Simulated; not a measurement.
# F6Rb2Th, PBE with spin-orbit coupling: a self-consistent calculation at fixed positions

Program: an electronic-structure code (development build), plane waves with its own PAW datasets. The cell is strained, with displaced atoms. It was generated, and needn't be a real material.

## Input

Lengths are in Å, energies in eV and positions fractional. Keys for the starting density, mixing and convergence are left out.

```yaml
crystal:
  lattice:
    - [3.421487, 6.192423, -0.065463]
    - [-3.453076, 6.21066, -0.083125]
    - [0.009875, -0.047966, 3.900251]
  atoms:
    - { symbol: F, position: [0.202917, 0.802233, 0.548477] }
    - { symbol: F, position: [0.776756, 0.999892, 0.51654] }
    - { symbol: F, position: [0.994925, 0.224256, 0.543499] }
    - { symbol: Rb, position: [0.319432, 0.346904, 0.505384] }
    - { symbol: Rb, position: [0.667557, 0.669389, 0.510545] }
    - { symbol: F, position: [0.612432, 0.393384, 0.021377] }
    - { symbol: F, position: [0.346426, 0.01737, 0.989894] }
    - { symbol: F, position: [0.013981, 0.622878, 0.981841] }
    - { symbol: Th, position: [0.027112, 0.958124, 0.986122] }
kpoints:
  mp_grid: { grid: [3, 3, 5], shift: [0.0, 0.5, 0.5] }
magnetization:
  noncollinear: true
  spin_orbit: true
scf:
  occupations: { method: fermi_dirac }
hamiltonian:
  pseudopotentials: { kind: paw_fr }
  xc: pbe
basis:
  ecutwfc: 420
```

## Result

- Free energy: -24706.5718 eV per cell, -2745.1746 eV per atom (its zero depends on the PAW datasets)
- Energy extrapolated to zero smearing: -24706.5718 eV per cell
- Valence electrons: 72
- k-points at the start of the run: 23
- Spin: spinor wavefunctions, with every site's spin moment under 0.01 μB

Electrons near each atom are the smooth valence density's integral over a sphere (radii in Å: F 0.96, Rb 1.40, Th 1.40). The spheres may overlap, only waves up to 11 Å⁻¹ are summed, and the values aren't ionic charges.

| Atom | Electrons |
|---|---|
| F 1 | 6.81 |
| F 2 | 6.69 |
| F 3 | 6.68 |
| Rb 4 | 7.48 |
| Rb 5 | 7.47 |
| F 6 | 6.64 |
| F 7 | 6.66 |
| F 8 | 6.68 |
| Th 9 | 8.44 |

Long-wave Fourier components of the smooth valence density, as its integral over the cell times exp(-iG·r), in electrons:

| h k l | d, Å | Re | Im |
|---|---|---|---|
| 1 1 0 | 6.200 | 8.18 | 0.39 |
| 0 1 0 | 6.025 | 7.07 | 1.88 |
| 1 0 0 | 5.999 | 9.20 | -2.92 |
| 0 0 1 | 3.899 | -4.79 | 5.50 |
| 1 2 0 | 3.550 | 2.67 | -3.26 |
| 2 1 0 | 3.534 | 2.96 | 5.19 |
| 1 -1 0 | 3.437 | 4.99 | -7.78 |
| 1 1 -1 | 3.337 | -0.78 | -0.74 |
| 0 1 -1 | 3.298 | -0.78 | -1.00 |
| 1 0 -1 | 3.280 | -3.24 | -6.14 |
| 1 1 1 | 3.265 | 0.73 | 0.96 |
| 1 0 1 | 3.259 | 0.37 | 0.66 |
| 0 1 1 | 3.250 | -3.39 | 3.11 |
| 2 2 0 | 3.100 | -1.12 | -0.15 |

This state isn't known to be the ground state.
